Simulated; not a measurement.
# Eu2Co2In8, PBE: a self-consistent calculation at fixed positions

Program: an electronic-structure code (development build), plane waves with its own PAW datasets. The cell is a known structure type with other elements put in, then strained and with its atoms displaced. It was generated, and needn't be a real material.

## Input

Lengths are in Å, energies in eV and positions fractional. Keys for the starting density, mixing and convergence are left out.

```yaml
crystal:
  lattice:
    - [4.402147, 0.084727, -0.083415]
    - [2.042658, -8.20201, 0.156459]
    - [0.133583, 0.169732, -7.113744]
  atoms:
    - { symbol: Eu, position: [0.37062, 0.239893, 0.762052] }
    - { symbol: Eu, position: [0.637552, 0.733235, 0.226694] }
    - { symbol: Co, position: [0.701387, 0.545339, 0.748874] }
    - { symbol: Co, position: [0.288258, 0.445089, 0.245884] }
    - { symbol: In, position: [0.207115, 0.651108, 0.991827] }
    - { symbol: In, position: [0.783216, 0.392849, 0.444139] }
    - { symbol: In, position: [0.833898, 0.390005, 0.033365] }
    - { symbol: In, position: [0.172812, 0.631643, 0.537139] }
    - { symbol: In, position: [0.62188, 0.884711, 0.739241] }
    - { symbol: In, position: [0.432296, 0.152545, 0.292741] }
    - { symbol: In, position: [0.949825, 0.032706, 0.014519] }
    - { symbol: In, position: [0.99704, 0.010744, 0.531307] }
kpoints:
  mp_grid: { grid: [4, 3, 3], shift: [0.0, 0.5, 0.0] }
magnetization:
  spin_polarized: false
scf:
  occupations: { method: fermi_dirac }
  lower_state_search: "off"
hamiltonian:
  pseudopotentials: { kind: paw }
  xc: pbe
basis:
  ecutwfc: 420
```

## Result

- Free energy: -72555.5965 eV per cell, -6046.2997 eV per atom (its zero depends on the PAW datasets)
- Energy extrapolated to zero smearing: -72554.6892 eV per cell
- Valence electrons: 172
- k-points at the start of the run: 19
- Spin: not polarised

Electrons near each atom are the smooth valence density's integral over a sphere (radii in Å: Eu 1.40, Co 1.39, In 1.40). The spheres may overlap, only waves up to 11 Å⁻¹ are summed, and the values aren't ionic charges.

| Atom | Electrons |
|---|---|
| Eu 1 | 14.81 |
| Eu 2 | 14.87 |
| Co 3 | 16.66 |
| Co 4 | 16.88 |
| In 5 | 11.70 |
| In 6 | 11.70 |
| In 7 | 11.73 |
| In 8 | 11.60 |
| In 9 | 11.60 |
| In 10 | 11.59 |
| In 11 | 11.50 |
| In 12 | 11.57 |

Long-wave Fourier components of the smooth valence density, as its integral over the cell times exp(-iG·r), in electrons:

| h k l | d, Å | Re | Im |
|---|---|---|---|
| 0 1 0 | 8.233 | -25.8 | -2.64 |
| 0 0 1 | 7.104 | 0.73 | -1.39 |
| 0 1 -1 | 5.508 | 1.73 | -6.09 |
| 0 1 1 | 5.258 | -5.80 | 9.58 |
| 1 0 0 | 4.288 | -7.37 | 5.99 |
| 1 1 0 | 4.210 | -2.68 | 3.16 |
| 0 2 0 | 4.117 | 15.5 | -7.17 |
| 1 0 1 | 3.751 | -11.2 | 2.32 |
| 1 1 1 | 3.659 | 11.0 | -2.88 |
| 0 2 -1 | 3.636 | -10.2 | -4.60 |
| 1 0 -1 | 3.596 | 14.2 | 1.25 |
| 1 1 -1 | 3.586 | -8.64 | -1.90 |
| 0 0 2 | 3.552 | -17.6 | -5.05 |
| 1 -1 0 | 3.496 | 14.1 | 0.05 |

This state isn't known to be the ground state.
